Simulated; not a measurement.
# Ba2O6NaOs, r2SCAN: a self-consistent calculation at fixed positions

Program: an electronic-structure code (development build), plane waves with its own PAW datasets. The cell is a slab in vacuum. It was generated, and needn't be a real material.

## Input

Lengths are in Å, energies in eV and positions fractional. Keys for the starting density, mixing and convergence are left out.

```yaml
crystal:
  lattice:
    - [5.720467, 0.0, 0.0]
    - [3.140678, -5.194237, 0.0]
    - [0.0, 0.0, 11.817456]
  atoms:
    - { symbol: Ba, position: [0.430856, 0.472071, 0.253449] }
    - { symbol: Ba, position: [0.782905, 0.79876, 0.045467] }
    - { symbol: O, position: [0.277906, 0.272013, 0.057336] }
    - { symbol: O, position: [0.408985, 0.982897, 0.243358] }
    - { symbol: O, position: [0.950982, 0.990618, 0.239963] }
    - { symbol: O, position: [0.811806, 0.282916, 0.061194] }
    - { symbol: O, position: [0.951214, 0.442689, 0.240776] }
    - { symbol: O, position: [0.266412, 0.833372, 0.059797] }
    - { symbol: Na, position: [0.747735, 0.817342, 0.354556] }
    - { symbol: Os, position: [0.114069, 0.134067, 0.151971] }
kpoints:
  mp_grid: { grid: [4, 4, 1], shift: [0.0, 0.5, 0.0] }
magnetization:
  spin_polarized: false
scf:
  occupations: { method: fermi_dirac }
  lower_state_search: "off"
hamiltonian:
  pseudopotentials: { kind: paw }
  xc: r2scan
basis:
  ecutwfc: 500
```

## Result

- Free energy: -28229.3403 eV per cell, -2822.9340 eV per atom (its zero depends on the PAW datasets)
- Energy extrapolated to zero smearing: -28229.2489 eV per cell
- Valence electrons: 81
- k-points at the start of the run: 8
- Spin: not polarised

Electrons near each atom are the smooth valence density's integral over a sphere (radii in Å: Ba 1.40, O 0.95, Na 1.40, Os 1.40). The spheres may overlap, only waves up to 11 Å⁻¹ are summed, and the values aren't ionic charges.

| Atom | Electrons |
|---|---|
| Ba 1 | 7.31 |
| Ba 2 | 7.30 |
| O 3 | 5.66 |
| O 4 | 5.79 |
| O 5 | 5.73 |
| O 6 | 5.70 |
| O 7 | 5.71 |
| O 8 | 5.67 |
| Na 9 | 8.40 |
| Os 10 | 16.27 |

Long-wave Fourier components of the smooth valence density, as the integral over the cell of the density times exp(-iG·r), in electrons:

| h k l | d, Å | Re | Im |
|---|---|---|---|
| 0 0 1 | 11.818 | 30.0 | -55.5 |
| 0 0 2 | 5.909 | -12.2 | -21.8 |
| 0 1 0 | 5.194 | 13.9 | -4.55 |
| 1 1 0 | 5.123 | -6.92 | -12.3 |
| 1 0 0 | 4.895 | 11.3 | -2.48 |
| 0 1 1 | 4.755 | 1.23 | -19.3 |
| 0 1 -1 | 4.755 | 9.96 | 0.17 |
| 1 1 1 | 4.701 | -7.04 | -6.36 |
| 1 1 -1 | 4.701 | 12.3 | -14.4 |
| 1 0 1 | 4.522 | 4.54 | -17.2 |
| 1 0 -1 | 4.522 | 9.89 | -0.62 |
| 0 0 3 | 3.939 | 4.72 | -2.94 |
| 0 1 2 | 3.901 | -17.0 | -3.39 |
| 0 1 -2 | 3.901 | 13.4 | 8.45 |

This state isn't known to be the ground state.
